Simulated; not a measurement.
# Cd2Au2S4K2, PBE: a self-consistent calculation at fixed positions

Program: an electronic-structure code (development build), plane waves with its own PAW datasets. The cell is a known structure type with other elements put in, then strained and with its atoms displaced. It was generated, and needn't be a real material.

## Input

Lengths are in Å, energies in eV and positions fractional. Keys for the starting density, mixing and convergence are left out.

```yaml
crystal:
  lattice:
    - [6.505517, -0.012961, 0.003379]
    - [3.266594, -6.989806, -0.002051]
    - [-0.003098, -0.003213, -5.954219]
  atoms:
    - { symbol: Cd, position: [0.716325, 0.98496, 0.490964] }
    - { symbol: Cd, position: [0.23588, 0.981975, 0.49493] }
    - { symbol: Au, position: [0.536241, 0.017433, 0.986707] }
    - { symbol: Au, position: [0.039395, 0.007204, 0.00824] }
    - { symbol: S, position: [0.592256, 0.789776, 0.706173] }
    - { symbol: S, position: [0.849406, 0.221453, 0.716183] }
    - { symbol: S, position: [0.37016, 0.22925, 0.303223] }
    - { symbol: S, position: [0.127483, 0.753639, 0.274653] }
    - { symbol: K, position: [0.279918, 0.477131, 0.785585] }
    - { symbol: K, position: [0.732349, 0.515236, 0.229043] }
kpoints:
  mp_grid: { grid: [3, 3, 3], shift: [0.0, 0.0, 0.5] }
magnetization:
  spin_polarized: false
scf:
  occupations: { method: fermi_dirac }
  lower_state_search: "off"
hamiltonian:
  pseudopotentials: { kind: paw }
  xc: pbe
basis:
  ecutwfc: 420
```

## Result

- Free energy: -49497.5603 eV per cell, -4949.7560 eV per atom (its zero depends on the PAW datasets)
- Energy extrapolated to zero smearing: -49497.5603 eV per cell
- Valence electrons: 120
- k-points at the start of the run: 14
- Spin: not polarised

Electrons near each atom are the smooth valence density's integral over a sphere (radii in Å: Cd 1.40, Au 1.40, S 1.32, K 1.40). The spheres may overlap, only waves up to 11 Å⁻¹ are summed, and the values aren't ionic charges.

| Atom | Electrons |
|---|---|
| Cd 1 | 18.81 |
| Cd 2 | 18.75 |
| Au 3 | 17.87 |
| Au 4 | 17.87 |
| S 5 | 5.47 |
| S 6 | 5.31 |
| S 7 | 5.33 |
| S 8 | 5.31 |
| K 9 | 7.79 |
| K 10 | 7.78 |

Long-wave Fourier components of the smooth valence density, as its integral over the cell times exp(-iG·r), in electrons:

| h k l | d, Å | Re | Im |
|---|---|---|---|
| 0 1 0 | 6.983 | 58.5 | 0.68 |
| 0 0 1 | 5.954 | -4.44 | -1.14 |
| 1 1 0 | 5.906 | -0.64 | 1.03 |
| 1 0 0 | 5.888 | -5.59 | -1.01 |
| 0 1 1 | 4.533 | -3.21 | -5.07 |
| 0 1 -1 | 4.528 | -7.57 | -5.67 |
| 1 1 -1 | 4.194 | 6.05 | 2.19 |
| 1 1 1 | 4.192 | -0.91 | 0.87 |
| 1 0 -1 | 4.190 | 1.16 | 2.92 |
| 1 0 1 | 4.184 | 3.71 | -3.78 |
| 1 2 0 | 3.793 | 0.47 | 0.15 |
| 1 -1 0 | 3.779 | -0.76 | -0.81 |
| 0 2 0 | 3.492 | 53.1 | 2.27 |
| 2 1 0 | 3.253 | 17.5 | -22.4 |

This state isn't known to be the ground state.
